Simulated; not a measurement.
# Ni4Sb8, r2SCAN: a self-consistent calculation at fixed positions

Program: an electronic-structure code (development build), plane waves with its own PAW datasets. The cell is a known structure type with other elements put in, at an estimated volume. It was generated, and needn't be a real material.

## Input

Lengths are in Å, energies in eV and positions fractional. Keys for the starting density, mixing and convergence are left out.

```yaml
crystal:
  lattice:
    - [6.26329668, 0.0, 0.0]
    - [0.0, 6.26329668, 0.0]
    - [0.0, 0.0, 6.26329668]
  atoms:
    - { symbol: Ni, position: [0.0, 0.0, 0.0] }
    - { symbol: Ni, position: [0.5, 0.0, 0.5] }
    - { symbol: Ni, position: [0.5, 0.5, 0.0] }
    - { symbol: Ni, position: [0.0, 0.5, 0.5] }
    - { symbol: Sb, position: [0.38, 0.38, 0.38] }
    - { symbol: Sb, position: [0.12, 0.62, 0.88] }
    - { symbol: Sb, position: [0.88, 0.12, 0.62] }
    - { symbol: Sb, position: [0.62, 0.88, 0.12] }
    - { symbol: Sb, position: [0.62, 0.62, 0.62] }
    - { symbol: Sb, position: [0.88, 0.38, 0.12] }
    - { symbol: Sb, position: [0.12, 0.88, 0.38] }
    - { symbol: Sb, position: [0.38, 0.12, 0.88] }
kpoints:
  mp_grid: { grid: [3, 3, 3], shift: [0.5, 0.5, 0.5] }
magnetization:
  spin_polarized: false
scf:
  occupations: { method: fermi_dirac, width: 0.0191 }
  lower_state_search: "off"
hamiltonian:
  pseudopotentials: { kind: paw }
  xc: r2scan
basis:
  ecutwfc: 500
```

## Result

- Free energy: -75375.1668 eV per cell, -6281.2639 eV per atom (its zero depends on the PAW datasets)
- Energy extrapolated to zero smearing: -75375.1668 eV per cell
- Valence electrons: 192
- k-points at the start of the run: 4
- Spin: not polarised

Electrons near each atom are the smooth valence density's integral over a sphere (radii in Å: Ni 1.38, Sb 1.40). The spheres may overlap, only waves up to 11 Å⁻¹ are summed, and the values aren't ionic charges.

| Atom | Electrons |
|---|---|
| Ni 1 | 17.85 |
| Ni 2 | 17.85 |
| Ni 3 | 17.85 |
| Ni 4 | 17.85 |
| Sb 5 | 13.22 |
| Sb 6 | 13.22 |
| Sb 7 | 13.22 |
| Sb 8 | 13.22 |
| Sb 9 | 13.22 |
| Sb 10 | 13.22 |
| Sb 11 | 13.22 |
| Sb 12 | 13.22 |

Long-wave Fourier components of the smooth valence density, as the integral over the cell of the density times exp(-iG·r), in electrons:

| h k l | d, Å | Re | Im |
|---|---|---|---|
| 1 1 1 | 3.616 | 27.6 | 0.00 |
| 1 1 -1 | 3.616 | 27.6 | 0.00 |
| 1 -1 1 | 3.616 | 27.6 | 0.00 |
| 1 -1 -1 | 3.616 | 27.6 | 0.00 |
| 0 0 2 | 3.132 | 60.4 | 0.00 |
| 0 2 0 | 3.132 | 60.4 | 0.00 |
| 2 0 0 | 3.132 | 60.4 | 0.00 |
| 0 2 1 | 2.801 | 45.6 | 0.00 |
| 0 2 -1 | 2.801 | -45.6 | 0.00 |
| 1 0 2 | 2.801 | 45.6 | 0.00 |
| 1 0 -2 | 2.801 | -45.6 | 0.00 |
| 2 1 0 | 2.801 | 45.6 | 0.00 |
| 2 -1 0 | 2.801 | -45.6 | 0.00 |
| 1 1 2 | 2.557 | -30.6 | 0.00 |

This state isn't known to be the ground state. Spin polarisation was switched off, and a magnetic state may lie much lower.
